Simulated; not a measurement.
# HoB2Co3, a composed functional: a self-consistent calculation at fixed positions

Program: an electronic-structure code (development build), plane waves with its own PAW datasets. The cell is a known structure type with other elements put in, at an estimated volume. It was generated, and needn't be a real material.

## Input

Lengths are in Å, energies in eV and positions fractional. Keys for the starting density, mixing and convergence are left out.

```yaml
crystal:
  lattice:
    - [2.671845, 4.627766, 0.0]
    - [-2.671845, 4.627766, 0.0]
    - [0.0, 0.0, 2.94949]
  atoms:
    - { symbol: Ho, position: [0.0, 0.0, 0.0] }
    - { symbol: B, position: [0.3333, 0.3334, 0.0] }
    - { symbol: B, position: [0.6666, 0.6667, 0.0] }
    - { symbol: Co, position: [0.5, 0.5, 0.5] }
    - { symbol: Co, position: [0.5, 0.0, 0.5] }
    - { symbol: Co, position: [0.0, 0.5, 0.5] }
kpoints:
  mp_grid: { grid: [2, 2, 4], shift: [0, 0, 0] }
magnetization:
  spin_polarized: false
scf:
  occupations: { method: fermi_dirac }
hamiltonian:
  pseudopotentials: { kind: paw }
  xc:
    exchange: pbe
    correlation: pbe
    exx: { coeff: 0.208, omega: 0.215 }
basis:
  ecutwfc: 420
```

## Result

The hybrid ran on the mesh above. Its free energy and density were then corrected to a 4×4×6 mesh, by adding the change that a PBE run showed between the two meshes.

- Free energy: -27000.6631 eV per cell, -4500.1105 eV per atom (its zero depends on the PAW datasets)
- Valence electrons: 78
- Spin: not polarised

Electrons near each atom are the smooth valence density's integral over a sphere (radii in Å: Ho 1.40, B 1.15, Co 1.39). The spheres may overlap, only waves up to 11 Å⁻¹ are summed, and the values aren't ionic charges.

| Atom | Electrons |
|---|---|
| Ho 1 | 18.94 |
| B 2 | 2.79 |
| B 3 | 2.79 |
| Co 4 | 17.05 |
| Co 5 | 17.05 |
| Co 6 | 17.05 |

Long-wave Fourier components of the smooth valence density, as its integral over the cell times exp(-iG·r), in electrons:

| h k l | d, Å | Re | Im |
|---|---|---|---|
| 0 1 0 | 4.628 | -0.08 | 0.00 |
| 1 0 0 | 4.628 | -0.09 | 0.00 |
| 1 1 0 | 4.628 | -0.09 | 0.00 |
| 0 0 1 | 2.950 | -21.6 | 0.00 |
| 1 -1 0 | 2.672 | 2.56 | 0.00 |
| 1 2 0 | 2.672 | 2.56 | 0.00 |
| 2 1 0 | 2.672 | 2.54 | 0.00 |
| 0 1 1 | 2.487 | 22.0 | 0.00 |
| 0 1 -1 | 2.487 | 22.0 | 0.00 |
| 1 0 1 | 2.487 | 22.0 | 0.00 |
| 1 0 -1 | 2.487 | 22.0 | 0.00 |
| 1 1 1 | 2.487 | 22.0 | 0.00 |
| 1 1 -1 | 2.487 | 22.0 | 0.00 |
| 0 2 0 | 2.314 | 42.2 | 0.00 |

A later search on this cell and these settings reached a state 103 meV per atom lower, so the state above isn't the ground state.
